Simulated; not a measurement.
# S4Rb4Mn2, r2SCAN: a self-consistent calculation at fixed positions

Program: an electronic-structure code (development build), plane waves with its own PAW datasets. The cell is strained, with displaced atoms. It was generated, and needn't be a real material.

## Input

Lengths are in Å, energies in eV and positions fractional. Keys for the starting density, mixing and convergence are left out.

```yaml
crystal:
  lattice:
    - [-0.010036, 0.039526, 6.281531]
    - [7.072047, -0.026282, -0.01135]
    - [3.516786, 6.436608, -3.105187]
  atoms:
    - { symbol: S, position: [0.900896, 0.323645, 0.783083] }
    - { symbol: S, position: [0.107344, 0.70646, 0.199409] }
    - { symbol: S, position: [0.626595, 0.050658, 0.20493] }
    - { symbol: S, position: [0.355784, 0.897542, 0.777289] }
    - { symbol: Rb, position: [0.150188, 0.153161, 0.34968] }
    - { symbol: Rb, position: [0.83432, 0.87097, 0.676249] }
    - { symbol: Rb, position: [0.364541, 0.487654, 0.6822] }
    - { symbol: Rb, position: [0.60243, 0.500771, 0.261729] }
    - { symbol: Mn, position: [0.227435, 0.027478, 0.004691] }
    - { symbol: Mn, position: [0.782962, 0.037575, 0.001191] }
kpoints:
  mp_grid: { grid: [3, 3, 3], shift: [0.5, 0.5, 0.5] }
magnetization:
  spin_polarized: false
scf:
  occupations: { method: fermi_dirac }
  lower_state_search: "off"
hamiltonian:
  pseudopotentials: { kind: paw }
  xc: r2scan
basis:
  ecutwfc: 500
```

## Result

- Free energy: -24548.0564 eV per cell, -2454.8056 eV per atom (its zero depends on the PAW datasets)
- Energy extrapolated to zero smearing: -24547.9214 eV per cell
- Valence electrons: 90
- k-points at the start of the run: 14
- Spin: not polarised

Electrons near each atom are the smooth valence density's integral over a sphere (radii in Å: S 1.32, Rb 1.40, Mn 1.40). The spheres may overlap, only waves up to 11 Å⁻¹ are summed, and the values aren't ionic charges.

| Atom | Electrons |
|---|---|
| S 1 | 5.33 |
| S 2 | 5.29 |
| S 3 | 5.40 |
| S 4 | 5.28 |
| Rb 5 | 7.52 |
| Rb 6 | 7.50 |
| Rb 7 | 7.49 |
| Rb 8 | 7.47 |
| Mn 9 | 14.22 |
| Mn 10 | 14.34 |

Long-wave Fourier components of the smooth valence density, as its integral over the cell times exp(-iG·r), in electrons:

| h k l | d, Å | Re | Im |
|---|---|---|---|
| 0 0 1 | 6.469 | 21.3 | -0.16 |
| 0 1 0 | 6.225 | 26.6 | -4.70 |
| 0 1 1 | 6.186 | 22.1 | -3.68 |
| 1 0 0 | 5.679 | 3.47 | -1.53 |
| 1 0 -1 | 5.623 | 3.29 | 0.67 |
| 1 -1 -1 | 4.704 | 1.65 | -0.06 |
| 1 1 0 | 4.689 | 10.4 | -0.66 |
| 1 -1 0 | 3.831 | 8.77 | 2.76 |
| 1 1 1 | 3.805 | 2.49 | -2.00 |
| 1 1 -1 | 3.788 | 7.23 | -0.78 |
| 1 -1 -2 | 3.778 | 0.38 | 0.72 |
| 0 1 -1 | 3.694 | 25.8 | -3.05 |
| 0 1 2 | 3.670 | 32.9 | -5.03 |
| 1 0 1 | 3.576 | 3.29 | 2.77 |

This state isn't known to be the ground state.
